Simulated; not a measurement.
# Na3SO4F, a composed functional: a self-consistent calculation at fixed positions

Program: an electronic-structure code (development build), plane waves with its own PAW datasets. The cell is a known structure type with other elements put in, at an estimated volume, with no exact symmetry. It was generated, and needn't be a real material.

## Input

Lengths are in Å, energies in eV and positions fractional. Keys for the starting density, mixing and convergence are left out.

```yaml
crystal:
  lattice:
    - [4.9427338, 0.12562314, -0.04045296]
    - [-0.02969731, 4.80327561, 0.10984799]
    - [-0.19974269, -0.0513264, 4.64620709]
  atoms:
    - { symbol: Na, position: [0.533677, 0.498265, 0.992966] }
    - { symbol: Na, position: [0.997771, 0.50552, 0.476183] }
    - { symbol: Na, position: [0.474117, 0.017193, 0.498078] }
    - { symbol: S, position: [0.493434, 0.500619, 0.527694] }
    - { symbol: O, position: [0.325291, 0.328085, 0.313359] }
    - { symbol: O, position: [0.666576, 0.667235, 0.332505] }
    - { symbol: O, position: [0.330102, 0.699871, 0.663934] }
    - { symbol: O, position: [0.656401, 0.323723, 0.668114] }
    - { symbol: F, position: [0.987702, 0.00779, 0.998615] }
kpoints:
  mp_grid: { grid: [4, 4, 4], shift: [0.5, 0.5, 0.0] }
magnetization:
  spin_polarized: false
scf:
  occupations: { method: fermi_dirac }
  lower_state_search: "off"
hamiltonian:
  pseudopotentials: { kind: paw }
  xc:
    exchange: { pbe: { weight: 1.0, kappa: 1.197, mu: 0.1523 } }
    correlation: pbe
basis:
  ecutwfc: 420
```

## Result

- Free energy: -8374.7208 eV per cell, -930.5245 eV per atom (its zero depends on the PAW datasets)
- Energy extrapolated to zero smearing: -8374.7208 eV per cell
- Valence electrons: 64
- k-points at the start of the run: 32
- Spin: not polarised

Electrons near each atom are the smooth valence density's integral over a sphere (radii in Å: Na 1.40, S 1.32, O 0.95, F 0.96). The spheres may overlap, only waves up to 11 Å⁻¹ are summed, and the values aren't ionic charges.

| Atom | Electrons |
|---|---|
| Na 1 | 9.82 |
| Na 2 | 9.27 |
| Na 3 | 9.87 |
| S 4 | 11.50 |
| O 5 | 6.01 |
| O 6 | 6.05 |
| O 7 | 6.12 |
| O 8 | 6.33 |
| F 9 | 6.64 |

Long-wave Fourier components of the smooth valence density, as its integral over the cell times exp(-iG·r), in electrons:

| h k l | d, Å | Re | Im |
|---|---|---|---|
| 1 0 0 | 4.937 | -15.8 | 0.45 |
| 0 1 0 | 4.803 | -14.4 | -0.69 |
| 0 0 1 | 4.644 | -15.0 | -0.69 |
| 1 1 0 | 3.477 | 6.14 | -1.87 |
| 1 0 -1 | 3.473 | 6.90 | 4.75 |
| 1 -1 0 | 3.409 | 5.95 | -3.42 |
| 0 1 1 | 3.361 | 5.17 | 0.77 |
| 0 1 -1 | 3.317 | 5.93 | -1.81 |
| 1 0 1 | 3.299 | 6.07 | 1.01 |
| 1 1 -1 | 2.820 | 20.2 | -13.8 |
| 1 -1 -1 | 2.809 | 20.4 | 11.9 |
| 1 1 1 | 2.748 | 20.6 | 12.8 |
| 1 -1 1 | 2.691 | 21.3 | -8.75 |
| 2 0 0 | 2.469 | 16.1 | -0.10 |

This state isn't known to be the ground state.
